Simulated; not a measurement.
# C4Pt2Rb4, a composed functional: a self-consistent calculation at fixed positions

Program: an electronic-structure code (development build), plane waves with its own PAW datasets. The cell is strained, with displaced atoms. It was generated, and needn't be a real material.

## Input

Lengths are in Å, energies in eV and positions fractional. Keys for the starting density, mixing and convergence are left out.

```yaml
crystal:
  lattice:
    - [5.391626, 0.043524, 0.083146]
    - [-2.577209, 4.522849, 5.142499]
    - [2.739031, -4.585126, 5.281068]
  atoms:
    - { symbol: C, position: [0.97976, 0.181293, 0.186341] }
    - { symbol: C, position: [0.986043, 0.692727, 0.704005] }
    - { symbol: C, position: [0.035201, 0.310936, 0.295044] }
    - { symbol: C, position: [0.006212, 0.810818, 0.823481] }
    - { symbol: Pt, position: [0.014718, 0.005665, 0.986094] }
    - { symbol: Pt, position: [0.999945, 0.471451, 0.508928] }
    - { symbol: Rb, position: [0.325746, 0.959845, 0.304006] }
    - { symbol: Rb, position: [0.321005, 0.492593, 0.824841] }
    - { symbol: Rb, position: [0.676708, 0.525911, 0.190594] }
    - { symbol: Rb, position: [0.675974, 0.034297, 0.695798] }
kpoints:
  mp_grid: { grid: [4, 3, 3], shift: [0.5, 0.0, 0.5] }
magnetization:
  spin_polarized: false
scf:
  occupations: { method: fermi_dirac, width: 0.01 }
  lower_state_search: "off"
hamiltonian:
  pseudopotentials: { kind: paw }
  xc: { exchange: r2scan, correlation: pbe }
basis:
  ecutwfc: 500
```

## Result

- Free energy: -39187.6035 eV per cell, -3918.7603 eV per atom (its zero depends on the PAW datasets)
- Energy extrapolated to zero smearing: -39187.6035 eV per cell
- Valence electrons: 88
- k-points at the start of the run: 18
- Spin: not polarised

Electrons near each atom are the smooth valence density's integral over a sphere (radii in Å: C 1.06, Pt 1.40, Rb 1.40). The spheres may overlap, only waves up to 11 Å⁻¹ are summed, and the values aren't ionic charges.

| Atom | Electrons |
|---|---|
| C 1 | 4.34 |
| C 2 | 4.28 |
| C 3 | 4.32 |
| C 4 | 4.53 |
| Pt 5 | 17.48 |
| Pt 6 | 17.17 |
| Rb 7 | 7.48 |
| Rb 8 | 7.49 |
| Rb 9 | 7.49 |
| Rb 10 | 7.50 |

Long-wave Fourier components of the smooth valence density, as its integral over the cell times exp(-iG·r), in electrons:

| h k l | d, Å | Re | Im |
|---|---|---|---|
| 0 0 1 | 6.918 | 2.07 | 2.01 |
| 0 1 0 | 6.833 | 0.16 | -2.30 |
| 0 1 1 | 5.210 | 14.8 | 3.15 |
| 1 0 1 | 4.849 | -0.18 | 0.70 |
| 1 -1 0 | 4.727 | -0.61 | 2.51 |
| 1 0 0 | 4.678 | 31.2 | -1.51 |
| 1 -1 1 | 4.610 | 28.6 | -3.33 |
| 0 1 -1 | 4.575 | 28.6 | 1.82 |
| 1 1 1 | 3.517 | 2.07 | 1.77 |
| 1 0 2 | 3.510 | 36.2 | -0.99 |
| 0 0 2 | 3.459 | 2.00 | 1.57 |
| 1 -1 -1 | 3.445 | 34.5 | -2.33 |
| 0 2 0 | 3.417 | 34.1 | 2.55 |
| 1 -2 0 | 3.397 | 1.30 | -4.70 |

This state isn't known to be the ground state.
